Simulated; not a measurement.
# H2Se, PBE: a self-consistent calculation at fixed positions

Program: an electronic-structure code (development build), plane waves with its own PAW datasets. The cell is strained, with displaced atoms. It was generated, and needn't be a real material.

## Input

Lengths are in Å, energies in eV and positions fractional. Keys for the starting density, mixing and convergence are left out.

```yaml
crystal:
  lattice:
    - [0.012693, 3.089201, 2.95911]
    - [2.994499, 0.009394, 2.962409]
    - [3.045721, 3.143722, -0.041828]
  atoms:
    - { symbol: H, position: [0.252251, 0.254024, 0.24403] }
    - { symbol: H, position: [0.745181, 0.727654, 0.741482] }
    - { symbol: Se, position: [0.019262, 0.998253, 0.978443] }
kpoints:
  mp_grid: { grid: [5, 5, 5], shift: [0.0, 0.5, 0.0] }
magnetization:
  spin_polarized: false
scf:
  occupations: { method: fermi_dirac }
  lower_state_search: "off"
hamiltonian:
  pseudopotentials: { kind: paw }
  xc: pbe
basis:
  ecutwfc: 420
```

## Result

- Free energy: -5496.6740 eV per cell, -1832.2247 eV per atom (its zero depends on the PAW datasets)
- Energy extrapolated to zero smearing: -5496.6542 eV per cell
- Valence electrons: 18
- k-points at the start of the run: 63
- Spin: not polarised

Electrons near each atom are the smooth valence density's integral over a sphere (radii in Å: H 0.66, Se 1.40). The spheres may overlap, only waves up to 11 Å⁻¹ are summed, and the values aren't ionic charges.

| Atom | Electrons |
|---|---|
| H 1 | 0.40 |
| H 2 | 0.40 |
| Se 3 | 14.48 |

Long-wave Fourier components of the smooth valence density, as the integral over the cell of the density times exp(-iG·r), in electrons:

| h k l | d, Å | Re | Im |
|---|---|---|---|
| 0 0 1 | 3.560 | 11.7 | 1.61 |
| 1 1 1 | 3.495 | 11.9 | 0.31 |
| 0 1 0 | 3.481 | 11.6 | 0.12 |
| 1 0 0 | 3.478 | 11.6 | -1.42 |
| 1 0 1 | 3.111 | 9.87 | 0.09 |
| 0 1 1 | 3.013 | 9.58 | 1.47 |
| 1 1 0 | 2.981 | 9.57 | -1.28 |
| 1 1 2 | 2.187 | 8.99 | 1.46 |
| 0 1 -1 | 2.168 | 9.00 | -1.02 |
| 1 -1 0 | 2.142 | 8.90 | -1.11 |
| 2 1 1 | 2.137 | 8.87 | -0.69 |
| 1 0 -1 | 2.133 | 8.63 | -2.09 |
| 1 2 1 | 2.106 | 8.78 | 0.42 |
| 1 0 2 | 1.884 | 7.25 | 1.07 |

This state isn't known to be the ground state.
